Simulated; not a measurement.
# Mn2F4, r2SCAN: a self-consistent calculation at fixed positions

Program: an electronic-structure code (development build), plane waves with its own PAW datasets. The cell is a known structure type with other elements put in, at an estimated volume. It was generated, and needn't be a real material.

## Input

Lengths are in Å, energies in eV and positions fractional. Keys for the starting density, mixing and convergence are left out.

```yaml
crystal:
  lattice:
    - [5.14353103, 0.0, 0.0]
    - [0.0, 5.14353103, 0.0]
    - [0.0, 0.0, 3.38110875]
  atoms:
    - { symbol: Mn, position: [0.0, 0.0, 0.0], spin: 4.5 }
    - { symbol: Mn, position: [0.5, 0.5, 0.5], spin: -4.5 }
    - { symbol: F, position: [0.304, 0.304, 0.0] }
    - { symbol: F, position: [0.696, 0.696, 0.0] }
    - { symbol: F, position: [0.804, 0.196, 0.5] }
    - { symbol: F, position: [0.196, 0.804, 0.5] }
kpoints:
  mp_grid: { grid: [4, 4, 5], shift: [0.0, 0.0, 0.0] }
magnetization:
  spin_polarized: true
scf:
  occupations: { method: fermi_dirac, width: 0.043 }
hamiltonian:
  pseudopotentials: { kind: paw }
  xc: r2scan
basis:
  ecutwfc: 500
```

## Result

- Free energy: -11052.3863 eV per cell, -1842.0644 eV per atom (its zero depends on the PAW datasets)
- Energy extrapolated to zero smearing: -11052.3863 eV per cell
- Valence electrons: 58
- k-points at the start of the run: 21
- Spin: collinear
- Total spin moment of the cell: about 0.0 μB

Electrons near each atom are the smooth valence density's integral over a sphere (radii in Å: Mn 1.40, F 0.96). The spheres may overlap, only waves up to 11 Å⁻¹ are summed, and the values aren't ionic charges. The spin moments are the program's own, from other spheres that don't overlap.

| Atom | Electrons | Spin moment, μB |
|---|---|---|
| Mn 1 | 13.74 | 4.35 |
| Mn 2 | 13.74 | -4.35 |
| F 3 | 6.72 | -0.03 |
| F 4 | 6.72 | -0.03 |
| F 5 | 6.72 | 0.03 |
| F 6 | 6.72 | 0.03 |

Long-wave Fourier components of the smooth valence density, as its integral over the cell times exp(-iG·r), in electrons:

| h k l | d, Å | Re | Im |
|---|---|---|---|
| 1 1 0 | 3.637 | 25.2 | 0.00 |
| 1 -1 0 | 3.637 | 25.2 | 0.00 |
| 0 1 1 | 2.825 | 12.8 | 0.00 |
| 0 1 -1 | 2.825 | 12.8 | 0.00 |
| 1 0 1 | 2.825 | 12.8 | 0.00 |
| 1 0 -1 | 2.825 | 12.8 | 0.00 |
| 0 2 0 | 2.572 | 3.22 | 0.00 |
| 2 0 0 | 2.572 | 3.22 | 0.00 |
| 1 1 1 | 2.476 | -17.4 | 0.00 |
| 1 1 -1 | 2.476 | -17.4 | 0.00 |
| 1 -1 1 | 2.476 | 17.4 | 0.00 |
| 1 -1 -1 | 2.476 | 17.4 | 0.00 |
| 1 2 0 | 2.300 | 10.9 | 0.00 |
| 1 -2 0 | 2.300 | -10.9 | 0.00 |

This state isn't known to be the ground state.
